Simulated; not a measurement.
# Ga2I4Tl2, PBE: a self-consistent calculation at fixed positions

Program: an electronic-structure code (development build), plane waves with its own PAW datasets. The cell is a known structure type with other elements put in, at an estimated volume. It was generated, and needn't be a real material.

## Input

Lengths are in Å, energies in eV and positions fractional. Keys for the starting density, mixing and convergence are left out.

```yaml
crystal:
  lattice:
    - [0.0, 0.0, 7.266461]
    - [4.460962, -4.460962, 3.633231]
    - [4.460962, 4.460962, -3.633231]
  atoms:
    - { symbol: Ga, position: [0.75, 0.5, 0.5] }
    - { symbol: Ga, position: [0.25, 0.5, 0.5] }
    - { symbol: I, position: [0.67, 0.5, 0.84] }
    - { symbol: I, position: [0.17, 0.16, 0.5] }
    - { symbol: I, position: [0.33, 0.5, 0.16] }
    - { symbol: I, position: [0.83, 0.84, 0.5] }
    - { symbol: Tl, position: [0.25, 0.0, 0.0] }
    - { symbol: Tl, position: [0.75, 0.0, 0.0] }
kpoints:
  mp_grid: { grid: [3, 3, 3], shift: [0.0, 0.0, 0.0] }
magnetization:
  spin_polarized: false
scf:
  occupations: { method: fermi_dirac }
  lower_state_search: "off"
hamiltonian:
  pseudopotentials: { kind: paw }
  xc: pbe
basis:
  ecutwfc: 420
```

## Result

- Free energy: -60507.8961 eV per cell, -7563.4870 eV per atom (its zero depends on the PAW datasets)
- Energy extrapolated to zero smearing: -60507.8481 eV per cell
- Valence electrons: 120
- k-points at the start of the run: 6
- Spin: not polarised

Electrons near each atom are the smooth valence density's integral over a sphere (radii in Å: Ga 1.40, I 1.40, Tl 1.40). The spheres may overlap, only waves up to 11 Å⁻¹ are summed, and the values aren't ionic charges.

| Atom | Electrons |
|---|---|
| Ga 1 | 11.86 |
| Ga 2 | 11.86 |
| I 3 | 15.09 |
| I 4 | 15.09 |
| I 5 | 15.09 |
| I 6 | 15.09 |
| Tl 7 | 11.09 |
| Tl 8 | 11.09 |

Long-wave Fourier components of the smooth valence density, as its integral over the cell times exp(-iG·r), in electrons:

| h k l | d, Å | Re | Im |
|---|---|---|---|
| 0 0 1 | 6.309 | -15.4 | 0.00 |
| 0 1 0 | 6.309 | -15.4 | 0.00 |
| 0 1 1 | 4.461 | 12.1 | 0.00 |
| 0 1 -1 | 4.461 | 12.1 | 0.00 |
| 2 1 -1 | 3.633 | 10.6 | 0.00 |
| 1 0 1 | 3.497 | -33.8 | 0.00 |
| 1 0 -2 | 3.497 | 33.8 | 0.00 |
| 1 1 1 | 3.497 | 33.8 | 0.00 |
| 1 1 -2 | 3.497 | -33.8 | 0.00 |
| 1 2 0 | 3.497 | -33.8 | 0.00 |
| 1 2 -1 | 3.497 | 33.8 | 0.00 |
| 1 -1 0 | 3.497 | 33.8 | 0.00 |
| 1 -1 -1 | 3.497 | -33.8 | 0.00 |
| 0 0 2 | 3.154 | 45.3 | 0.00 |

This state isn't known to be the ground state.
